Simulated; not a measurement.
# Li2GaAg, a composed functional: a self-consistent calculation at fixed positions

Program: an electronic-structure code (development build), plane waves with its own PAW datasets. The cell is a known structure type with other elements put in, at an estimated volume. It was generated, and needn't be a real material.

## Input

Lengths are in Å, energies in eV and positions fractional. Keys for the starting density, mixing and convergence are left out.

```yaml
crystal:
  lattice:
    - [0.0, 3.115693, 3.115693]
    - [3.115693, 0.0, 3.115693]
    - [3.115693, 3.115693, 0.0]
  atoms:
    - { symbol: Li, position: [0.25, 0.25, 0.25] }
    - { symbol: Li, position: [0.75, 0.75, 0.75] }
    - { symbol: Ga, position: [0.5, 0.5, 0.5] }
    - { symbol: Ag, position: [0.0, 0.0, 0.0] }
kpoints:
  mp_grid: { grid: [5, 5, 5], shift: [0.0, 0.0, 0.0] }
magnetization:
  spin_polarized: false
scf:
  occupations: { method: fermi_dirac }
  lower_state_search: "off"
hamiltonian:
  pseudopotentials: { kind: paw }
  xc:
    exchange: { pbe: { weight: 1.0, kappa: 0.832, mu: 0.118 } }
    correlation: lyp
basis:
  ecutwfc: 420
```

## Result

- Free energy: -11646.8388 eV per cell, -2911.7097 eV per atom (its zero depends on the PAW datasets)
- Energy extrapolated to zero smearing: -11646.8194 eV per cell
- Valence electrons: 38
- k-points at the start of the run: 10
- Spin: not polarised

Electrons near each atom are the smooth valence density's integral over a sphere (radii in Å: Li 1.40, Ga 1.40, Ag 1.40). The spheres may overlap, only waves up to 11 Å⁻¹ are summed, and the values aren't ionic charges.

| Atom | Electrons |
|---|---|
| Li 1 | 2.89 |
| Li 2 | 2.89 |
| Ga 3 | 11.89 |
| Ag 4 | 18.09 |

Long-wave Fourier components of the smooth valence density, as the integral over the cell of the density times exp(-iG·r), in electrons:

| h k l | d, Å | Re | Im |
|---|---|---|---|
| 0 0 1 | 3.598 | 4.22 | 0.00 |
| 0 1 0 | 3.598 | 4.22 | 0.00 |
| 1 0 0 | 3.598 | 4.22 | 0.00 |
| 1 1 1 | 3.598 | 4.22 | 0.00 |
| 0 1 1 | 3.116 | 18.4 | 0.00 |
| 1 0 1 | 3.116 | 18.4 | 0.00 |
| 1 1 0 | 3.116 | 18.4 | 0.00 |
| 0 1 -1 | 2.203 | 19.9 | 0.00 |
| 1 0 -1 | 2.203 | 19.9 | 0.00 |
| 1 1 2 | 2.203 | 19.9 | 0.00 |
| 1 2 1 | 2.203 | 19.9 | 0.00 |
| 1 -1 0 | 2.203 | 19.9 | 0.00 |
| 2 1 1 | 2.203 | 19.9 | 0.00 |
| 1 1 -1 | 1.879 | 1.02 | 0.00 |

This state isn't known to be the ground state.
